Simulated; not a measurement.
# Cl4Se4Nb2, r2SCANh: a self-consistent calculation at fixed positions

Program: an electronic-structure code (development build), plane waves with its own PAW datasets. The cell matches entry 1522780 of the Crystallography Open Database, at 0.990 times its volume per atom.

## Input

Lengths are in Å, energies in eV and positions fractional. Keys for the starting density, mixing and convergence are left out.

```yaml
crystal:
  lattice:
    - [6.327849, 0.0, 0.0]
    - [-3.15962, 5.697765, 0.0]
    - [-2.634249, 1.781314, 6.499429]
  atoms:
    - { symbol: Cl, position: [0.5747, 0.3522, 0.2157] }
    - { symbol: Cl, position: [0.4253, 0.6478, 0.7843] }
    - { symbol: Se, position: [0.9165, 0.1049, 0.6679] }
    - { symbol: Se, position: [0.0835, 0.8951, 0.3321] }
    - { symbol: Cl, position: [0.1603, 0.5113, 0.2164] }
    - { symbol: Cl, position: [0.8397, 0.4887, 0.7836] }
    - { symbol: Se, position: [0.2673, 0.0465, 0.8542] }
    - { symbol: Se, position: [0.7327, 0.9535, 0.1458] }
    - { symbol: Nb, position: [0.129, 0.2601, 0.9997] }
    - { symbol: Nb, position: [0.871, 0.7399, 0.0003] }
kpoints:
  mp_grid: { grid: [2, 2, 2], shift: [0, 0, 0] }
magnetization:
  spin_polarized: false
scf:
  occupations: { method: fermi_dirac }
hamiltonian:
  pseudopotentials: { kind: paw }
  xc: r2scanh
basis:
  ecutwfc: 500
```

## Result

The hybrid ran on the mesh above. Its free energy and density were then corrected to a 4×4×3 mesh, by adding the change that an r2SCAN run showed between the two meshes.

- Free energy: -35382.8707 eV per cell, -3538.2871 eV per atom (its zero depends on the PAW datasets)
- Valence electrons: 118
- k-points at the start of the run: 8
- Spin: not polarised

Electrons near each atom are the smooth valence density's integral over a sphere (radii in Å: Cl 1.28, Se 1.40, Nb 1.40). The spheres may overlap, only waves up to 11 Å⁻¹ are summed, and the values aren't ionic charges.

| Atom | Electrons |
|---|---|
| Cl 1 | 6.28 |
| Cl 2 | 6.28 |
| Se 3 | 15.15 |
| Se 4 | 15.15 |
| Cl 5 | 6.28 |
| Cl 6 | 6.28 |
| Se 7 | 15.19 |
| Se 8 | 15.19 |
| Nb 9 | 11.30 |
| Nb 10 | 11.30 |

Long-wave Fourier components of the smooth valence density, as the integral over the cell of the density times exp(-iG·r), in electrons:

| h k l | d, Å | Re | Im |
|---|---|---|---|
| 0 0 1 | 6.499 | 30.4 | 0.00 |
| 0 1 0 | 5.495 | 29.4 | 0.00 |
| 1 0 0 | 5.403 | 31.2 | 0.00 |
| 1 -1 -1 | 5.198 | 13.3 | 0.00 |
| 1 -1 0 | 4.971 | 24.2 | 0.00 |
| 0 1 1 | 4.880 | 13.4 | 0.00 |
| 1 0 -1 | 4.682 | -6.19 | 0.00 |
| 1 0 1 | 3.773 | 4.06 | 0.00 |
| 0 1 -1 | 3.737 | -11.2 | 0.00 |
| 1 -1 -2 | 3.515 | -32.4 | 0.00 |
| 1 -1 1 | 3.310 | 5.82 | 0.00 |
| 1 1 0 | 3.257 | 6.21 | 0.00 |
| 1 -2 -1 | 3.250 | 3.97 | 0.00 |
| 0 0 2 | 3.250 | -17.2 | 0.00 |

This state isn't known to be the ground state.
